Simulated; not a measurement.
# F6SnCd, B3LYP: a self-consistent calculation at fixed positions

Program: an electronic-structure code (development build), plane waves with its own PAW datasets. The cell is a crystal's, with a point defect. It was generated, and needn't be a real material.

## Input

Lengths are in Å, energies in eV and positions fractional. Keys for the starting density, mixing and convergence are left out.

```yaml
crystal:
  lattice:
    - [5.410683, -0.222682, 0.079159]
    - [-2.898189, 4.738494, -0.190858]
    - [0.199666, -3.241663, 4.67798]
  atoms:
    - { symbol: F, position: [0.418673, 0.255382, 0.254861] }
    - { symbol: F, position: [0.012887, 0.443248, 0.198775] }
    - { symbol: F, position: [0.81381, 0.855614, 0.250903] }
    - { symbol: F, position: [0.588607, 0.810482, 0.783081] }
    - { symbol: Sn, position: [0.982053, 0.580524, 0.746296] }
    - { symbol: F, position: [0.212897, 0.157793, 0.73681] }
    - { symbol: Cd, position: [0.537367, 0.987632, 0.523023] }
    - { symbol: F, position: [0.964444, 0.95973, 0.973714] }
kpoints:
  mp_grid: { grid: [3, 3, 2], shift: [0, 0, 0] }
magnetization:
  spin_polarized: false
scf:
  occupations: { method: gaussian, width: 0.0407 }
hamiltonian:
  pseudopotentials: { kind: paw }
  xc: b3lyp
total_charge: 1
basis:
  ecutwfc: 420
```

## Result

The hybrid ran on the mesh above. Its free energy and density were then corrected to a 4×5×4 mesh, by adding the change that a BLYP run showed between the two meshes.

- Free energy: -19162.2724 eV per cell, -2395.2840 eV per atom (its zero depends on the PAW datasets)
- Valence electrons: 75
- k-points at the start of the run: 10
- Spin: not polarised

Electrons near each atom are the smooth valence density's integral over a sphere (radii in Å: F 0.96, Sn 1.40, Cd 1.40). The spheres may overlap, only waves up to 11 Å⁻¹ are summed, and the values aren't ionic charges.

| Atom | Electrons |
|---|---|
| F 1 | 6.44 |
| F 2 | 6.53 |
| F 3 | 6.50 |
| F 4 | 6.51 |
| Sn 5 | 12.12 |
| F 6 | 6.50 |
| Cd 7 | 18.56 |
| F 8 | 6.59 |

Long-wave Fourier components of the smooth valence density, as its integral over the cell times exp(-iG·r), in electrons:

| h k l | d, Å | Re | Im |
|---|---|---|---|
| 0 0 1 | 4.568 | -7.76 | 7.44 |
| 1 -1 0 | 4.476 | -6.89 | 1.84 |
| 0 1 -1 | 4.456 | -2.43 | -0.77 |
| 1 0 0 | 4.262 | -0.25 | 5.65 |
| 1 -1 1 | 4.059 | 18.6 | -8.45 |
| 1 0 -1 | 3.779 | 17.7 | -2.87 |
| 0 1 0 | 3.713 | 15.8 | 3.96 |
| 0 1 -2 | 2.839 | 23.7 | -0.72 |
| 1 -2 1 | 2.768 | 3.02 | -7.96 |
| 1 -1 -1 | 2.722 | 15.6 | 2.56 |
| 1 0 1 | 2.713 | 19.8 | -0.11 |
| 2 -1 0 | 2.698 | -2.15 | -9.45 |
| 1 1 -1 | 2.581 | 3.51 | 4.90 |
| 1 -2 2 | 2.447 | -27.5 | -0.01 |

This state isn't known to be the ground state.
